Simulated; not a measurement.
# Bi2Ag2K4, PBE: a self-consistent calculation at fixed positions

Program: an electronic-structure code (development build), plane waves with its own PAW datasets. The cell is strained, with displaced atoms. It was generated, and needn't be a real material.

## Input

Lengths are in Å, energies in eV and positions fractional. Keys for the starting density, mixing and convergence are left out.

```yaml
crystal:
  lattice:
    - [5.316732, 4.211218, -0.049216]
    - [5.275959, -4.159837, 0.14395]
    - [-0.056787, 0.145912, -6.561848]
  atoms:
    - { symbol: Bi, position: [0.220122, 0.77286, 0.750532] }
    - { symbol: Bi, position: [0.766158, 0.241973, 0.252421] }
    - { symbol: Ag, position: [0.499593, 0.486047, 0.997271] }
    - { symbol: Ag, position: [0.503186, 0.502566, 0.494766] }
    - { symbol: K, position: [0.667866, 0.98173, 0.732501] }
    - { symbol: K, position: [0.317812, 0.018293, 0.242528] }
    - { symbol: K, position: [0.982933, 0.675539, 0.275051] }
    - { symbol: K, position: [0.018182, 0.316736, 0.76772] }
kpoints:
  mp_grid: { grid: [3, 3, 3], shift: [0.5, 0.0, 0.5] }
magnetization:
  spin_polarized: false
scf:
  occupations: { method: fermi_dirac }
  lower_state_search: "off"
hamiltonian:
  pseudopotentials: { kind: paw }
  xc: pbe
basis:
  ecutwfc: 420
```

## Result

- Free energy: -46127.9573 eV per cell, -5765.9947 eV per atom (its zero depends on the PAW datasets)
- Energy extrapolated to zero smearing: -46127.9568 eV per cell
- Valence electrons: 104
- k-points at the start of the run: 14
- Spin: not polarised

Electrons near each atom are the smooth valence density's integral over a sphere (radii in Å: Bi 1.40, Ag 1.40, K 1.40). The spheres may overlap, only waves up to 11 Å⁻¹ are summed, and the values aren't ionic charges.

| Atom | Electrons |
|---|---|
| Bi 1 | 12.93 |
| Bi 2 | 12.97 |
| Ag 3 | 17.98 |
| Ag 4 | 18.05 |
| K 5 | 7.83 |
| K 6 | 7.83 |
| K 7 | 7.83 |
| K 8 | 7.83 |

Long-wave Fourier components of the smooth valence density, as the integral over the cell of the density times exp(-iG·r), in electrons:

| h k l | d, Å | Re | Im |
|---|---|---|---|
| 1 0 0 | 6.597 | -22.7 | 0.09 |
| 0 0 1 | 6.556 | -0.96 | -0.24 |
| 0 1 0 | 6.532 | -23.4 | -1.49 |
| 1 1 0 | 5.295 | 41.8 | 0.30 |
| 0 1 -1 | 4.739 | 12.0 | -4.76 |
| 1 0 1 | 4.709 | 12.0 | -0.96 |
| 1 0 -1 | 4.594 | -12.0 | -2.41 |
| 0 1 1 | 4.523 | -12.0 | -1.63 |
| 1 -1 0 | 4.182 | 1.13 | -3.31 |
| 1 1 -1 | 4.156 | 1.16 | 0.15 |
| 1 1 1 | 4.084 | -0.58 | -0.82 |
| 1 -1 1 | 3.601 | -16.7 | -0.57 |
| 1 -1 -1 | 3.455 | 17.0 | -0.53 |
| 2 0 0 | 3.299 | 14.6 | -2.55 |

This state isn't known to be the ground state.
